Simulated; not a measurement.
# Sn4Ni2, r2SCAN: a self-consistent calculation at fixed positions

Program: an electronic-structure code (development build), plane waves with its own PAW datasets. The cell is a known structure type with other elements put in, at an estimated volume. It was generated, and needn't be a real material.

## Input

Lengths are in Å, energies in eV and positions fractional. Keys for the starting density, mixing and convergence are left out.

```yaml
crystal:
  lattice:
    - [5.75477401, 0.0, 0.0]
    - [0.0, 5.75477401, 0.0]
    - [0.0, 0.0, 4.06998342]
  atoms:
    - { symbol: Sn, position: [0.313, 0.313, 0.0] }
    - { symbol: Sn, position: [0.187, 0.813, 0.5] }
    - { symbol: Sn, position: [0.687, 0.687, 0.0] }
    - { symbol: Sn, position: [0.813, 0.187, 0.5] }
    - { symbol: Ni, position: [0.0, 0.0, 0.0] }
    - { symbol: Ni, position: [0.5, 0.5, 0.5] }
kpoints:
  mp_grid: { grid: [3, 3, 5], shift: [0.0, 0.0, 0.0] }
magnetization:
  spin_polarized: false
scf:
  occupations: { method: fermi_dirac }
  lower_state_search: "off"
hamiltonian:
  pseudopotentials: { kind: paw }
  xc: r2scan
basis:
  ecutwfc: 500
```

## Result

- Free energy: -35845.0818 eV per cell, -5974.1803 eV per atom (its zero depends on the PAW datasets)
- Energy extrapolated to zero smearing: -35845.0281 eV per cell
- Valence electrons: 92
- k-points at the start of the run: 9
- Spin: not polarised

Electrons near each atom are the smooth valence density's integral over a sphere (radii in Å: Sn 1.40, Ni 1.38). The spheres may overlap, only waves up to 11 Å⁻¹ are summed, and the values aren't ionic charges.

| Atom | Electrons |
|---|---|
| Sn 1 | 12.27 |
| Sn 2 | 12.27 |
| Sn 3 | 12.27 |
| Sn 4 | 12.27 |
| Ni 5 | 17.91 |
| Ni 6 | 17.91 |

Long-wave Fourier components of the smooth valence density, as its integral over the cell times exp(-iG·r), in electrons:

| h k l | d, Å | Re | Im |
|---|---|---|---|
| 1 1 0 | 4.069 | 36.9 | 0.00 |
| 1 -1 0 | 4.069 | 36.9 | 0.00 |
| 0 1 1 | 3.323 | 15.1 | 0.00 |
| 0 1 -1 | 3.323 | 15.1 | 0.00 |
| 1 0 1 | 3.323 | 15.1 | 0.00 |
| 1 0 -1 | 3.323 | 15.1 | 0.00 |
| 1 1 1 | 2.878 | -26.6 | 0.00 |
| 1 1 -1 | 2.878 | -26.6 | 0.00 |
| 1 -1 1 | 2.878 | 26.6 | 0.00 |
| 1 -1 -1 | 2.878 | 26.6 | 0.00 |
| 0 2 0 | 2.877 | 4.64 | 0.00 |
| 2 0 0 | 2.877 | 4.64 | 0.00 |
| 1 2 0 | 2.574 | 18.5 | 0.00 |
| 1 -2 0 | 2.574 | -18.5 | 0.00 |

This state isn't known to be the ground state.
